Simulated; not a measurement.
# CH2, a composed functional: a self-consistent calculation at fixed positions

Program: an electronic-structure code (development build), plane waves with its own PAW datasets. The system is an isolated atom, molecule or cluster in a periodic box.

## Input

Lengths are in Å, energies in eV and positions fractional. Keys for the starting density, mixing and convergence are left out.

```yaml
crystal:
  lattice:
    - [10.384061, 0.0, 0.0]
    - [0.0, 10.02598, 0.0]
    - [0.0, 0.0, 9.469766]
  atoms:
    - { symbol: C, position: [0.466504179, 0.459610616, 0.474485018], spin: 2.0 }
    - { symbol: H, position: [0.431547945, 0.551722215, 0.510716288] }
    - { symbol: H, position: [0.568452055, 0.448277785, 0.525514982] }
kpoints:
  mp_grid: { grid: [1, 1, 1], shift: [0.0, 0.0, 0.0] }
magnetization:
  spin_polarized: true
scf:
  occupations: { method: fermi_dirac }
hamiltonian:
  pseudopotentials: { kind: paw }
  xc: { exchange: pbe, correlation: vwn5 }
basis:
  ecutwfc: 420
```

## Result

- Free energy: -285.2299 eV per cell, -95.0766 eV per atom (its zero depends on the PAW datasets)
- Energy extrapolated to zero smearing: -285.2298 eV per cell
- Valence electrons: 6
- k-points at the start of the run: 1
- Spin: collinear, with every site's spin moment under 0.01 μB

Electrons near each atom are the smooth valence density's integral over a sphere (radii in Å: C 1.06, H 0.66). The spheres may overlap, only waves up to 11 Å⁻¹ are summed, and the values aren't ionic charges.

| Atom | Electrons |
|---|---|
| C 1 | 3.70 |
| H 2 | 0.94 |
| H 3 | 0.79 |

Long-wave Fourier components of the smooth valence density, as its integral over the cell times exp(-iG·r), in electrons:

| h k l | d, Å | Re | Im |
|---|---|---|---|
| 1 0 0 | 10.384 | -5.46 | -0.85 |
| 0 1 0 | 10.026 | -5.45 | -1.05 |
| 0 0 1 | 9.470 | -5.59 | -0.48 |
| 1 1 0 | 7.213 | 4.97 | 1.74 |
| 1 -1 0 | 7.213 | 4.97 | -0.19 |
| 1 0 1 | 6.997 | 4.89 | 1.23 |
| 1 0 -1 | 6.997 | 5.30 | 0.34 |
| 0 1 1 | 6.884 | 4.90 | 1.38 |
| 0 1 -1 | 6.884 | 5.28 | 0.54 |
| 1 1 1 | 5.738 | -4.30 | -1.92 |
| 1 1 -1 | 5.738 | -5.02 | -1.28 |
| 1 -1 1 | 5.738 | -4.62 | -0.29 |
| 1 -1 -1 | 5.738 | -4.65 | 0.63 |
| 2 0 0 | 5.192 | 4.10 | 1.41 |

This state isn't known to be the ground state.
